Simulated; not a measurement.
# Ho2P2O8, a composed functional: a self-consistent calculation at fixed positions

Program: an electronic-structure code (development build), plane waves with its own PAW datasets. The cell matches entry 9001657 of the Crystallography Open Database, at 0.979 times its volume per atom.

## Input

Lengths are in Å, energies in eV and positions fractional. Keys for the starting density, mixing and convergence are left out.

```yaml
crystal:
  lattice:
    - [-3.4147247, 3.4147247, 2.98786549]
    - [3.4147247, -3.4147247, 2.98786549]
    - [3.4147247, 3.4147247, -2.98786549]
  atoms:
    - { symbol: Ho, position: [0.875, 0.125, 0.75] }
    - { symbol: Ho, position: [0.125, 0.875, 0.25] }
    - { symbol: P, position: [0.625, 0.375, 0.25] }
    - { symbol: P, position: [0.375, 0.625, 0.75] }
    - { symbol: O, position: [0.2922, 0.2165, 0.0757] }
    - { symbol: O, position: [0.2165, 0.6408, 0.9243] }
    - { symbol: O, position: [0.6408, 0.2165, 0.4243] }
    - { symbol: O, position: [0.2165, 0.2922, 0.5757] }
    - { symbol: O, position: [0.7078, 0.7835, 0.9243] }
    - { symbol: O, position: [0.7835, 0.7078, 0.4243] }
    - { symbol: O, position: [0.3592, 0.7835, 0.5757] }
    - { symbol: O, position: [0.7835, 0.3592, 0.0757] }
kpoints:
  mp_grid: { grid: [4, 4, 4], shift: [0.5, 0.5, 0.5] }
magnetization:
  spin_polarized: false
scf:
  occupations: { method: fermi_dirac, width: 0.0168 }
  lower_state_search: standard
hamiltonian:
  pseudopotentials: { kind: paw }
  xc: { exchange: r2scan, correlation: pbe }
basis:
  ecutwfc: 500
```

## Result

- Free energy: -28736.1664 eV per cell, -2394.6805 eV per atom (its zero depends on the PAW datasets)
- Energy extrapolated to zero smearing: -28736.1339 eV per cell
- Valence electrons: 100
- k-points at the start of the run: 32 (the crystal's symmetry wasn't imposed)
- Spin: not polarised

Electrons near each atom are the smooth valence density's integral over a sphere (radii in Å: Ho 1.40, P 1.39, O 0.95). The spheres may overlap, only waves up to 11 Å⁻¹ are summed, and the values aren't ionic charges.

| Atom | Electrons |
|---|---|
| Ho 1 | 18.87 |
| Ho 2 | 18.87 |
| P 3 | 10.19 |
| P 4 | 10.19 |
| O 5 | 6.01 |
| O 6 | 6.00 |
| O 7 | 6.01 |
| O 8 | 6.00 |
| O 9 | 6.01 |
| O 10 | 6.00 |
| O 11 | 6.01 |
| O 12 | 6.00 |

Long-wave Fourier components of the smooth valence density, as its integral over the cell times exp(-iG·r), in electrons:

| h k l | d, Å | Re | Im |
|---|---|---|---|
| 1 0 0 | 4.497 | 14.3 | 0.00 |
| 0 1 0 | 4.497 | 14.3 | 0.00 |
| 0 1 -1 | 4.497 | -14.3 | 0.00 |
| 1 0 -1 | 4.497 | 14.3 | 0.00 |
| 1 -1 1 | 3.415 | -41.1 | 0.00 |
| 1 -1 -1 | 3.415 | 41.1 | 0.00 |
| 1 1 -1 | 2.988 | -0.03 | 0.00 |
| 0 1 1 | 2.720 | 6.42 | 0.00 |
| 0 1 -2 | 2.720 | -6.40 | 0.00 |
| 1 0 1 | 2.720 | -6.40 | 0.00 |
| 1 0 -2 | 2.720 | -6.42 | 0.00 |
| 2 -1 0 | 2.720 | -6.40 | 0.00 |
| 1 -2 0 | 2.720 | -6.42 | 0.00 |
| 1 -2 1 | 2.720 | -6.40 | 0.00 |

This state isn't known to be the ground state.
